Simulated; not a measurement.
# TiO3La, LDA: a self-consistent calculation at fixed positions

Program: an electronic-structure code (development build), plane waves with its own PAW datasets. The cell is a known structure type with other elements put in, at an estimated volume. It was generated, and needn't be a real material.

## Input

Lengths are in Å, energies in eV and positions fractional. Keys for the starting density, mixing and convergence are left out.

```yaml
crystal:
  lattice:
    - [4.12367519, 0.0, 0.0]
    - [0.0, 4.12367519, 0.0]
    - [0.0, 0.0, 4.12367519]
  atoms:
    - { symbol: Ti, position: [0.0, 0.0, 0.0], spin: 1.0 }
    - { symbol: O, position: [0.5, 0.0, 0.0] }
    - { symbol: O, position: [0.0, 0.5, 0.0] }
    - { symbol: O, position: [0.0, 0.0, 0.5] }
    - { symbol: La, position: [0.5, 0.5, 0.5] }
kpoints:
  mp_grid: { grid: [5, 5, 5], shift: [0.5, 0.5, 0.5] }
magnetization:
  spin_polarized: true
scf:
  occupations: { method: fermi_dirac }
hamiltonian:
  pseudopotentials: { kind: paw }
  xc: lda
basis:
  ecutwfc: 420
```

## Result

- Free energy: -10200.3203 eV per cell, -2040.0641 eV per atom (its zero depends on the PAW datasets)
- Energy extrapolated to zero smearing: -10200.2888 eV per cell
- Valence electrons: 41
- k-points at the start of the run: 10
- Spin: collinear, with every site's spin moment under 0.01 μB

Electrons near each atom are the smooth valence density's integral over a sphere (radii in Å: Ti 1.40, O 0.95, La 1.40). The spheres may overlap, only waves up to 11 Å⁻¹ are summed, and the values aren't ionic charges.

| Atom | Electrons |
|---|---|
| Ti 1 | 11.45 |
| O 2 | 5.61 |
| O 3 | 5.61 |
| O 4 | 5.61 |
| La 5 | 8.02 |

Long-wave Fourier components of the smooth valence density, as its integral over the cell times exp(-iG·r), in electrons:

| h k l | d, Å | Re | Im |
|---|---|---|---|
| 0 0 1 | 4.124 | 8.03 | 0.00 |
| 0 1 0 | 4.124 | 8.03 | 0.00 |
| 1 0 0 | 4.124 | 8.03 | 0.00 |
| 0 1 1 | 2.916 | 6.46 | 0.00 |
| 0 1 -1 | 2.916 | 6.46 | 0.00 |
| 1 0 1 | 2.916 | 6.46 | 0.00 |
| 1 0 -1 | 2.916 | 6.46 | 0.00 |
| 1 1 0 | 2.916 | 6.46 | 0.00 |
| 1 -1 0 | 2.916 | 6.46 | 0.00 |
| 1 1 1 | 2.381 | -7.76 | 0.00 |
| 1 1 -1 | 2.381 | -7.76 | 0.00 |
| 1 -1 1 | 2.381 | -7.76 | 0.00 |
| 1 -1 -1 | 2.381 | -7.76 | 0.00 |
| 0 0 2 | 2.062 | 15.9 | 0.00 |

This state isn't known to be the ground state.
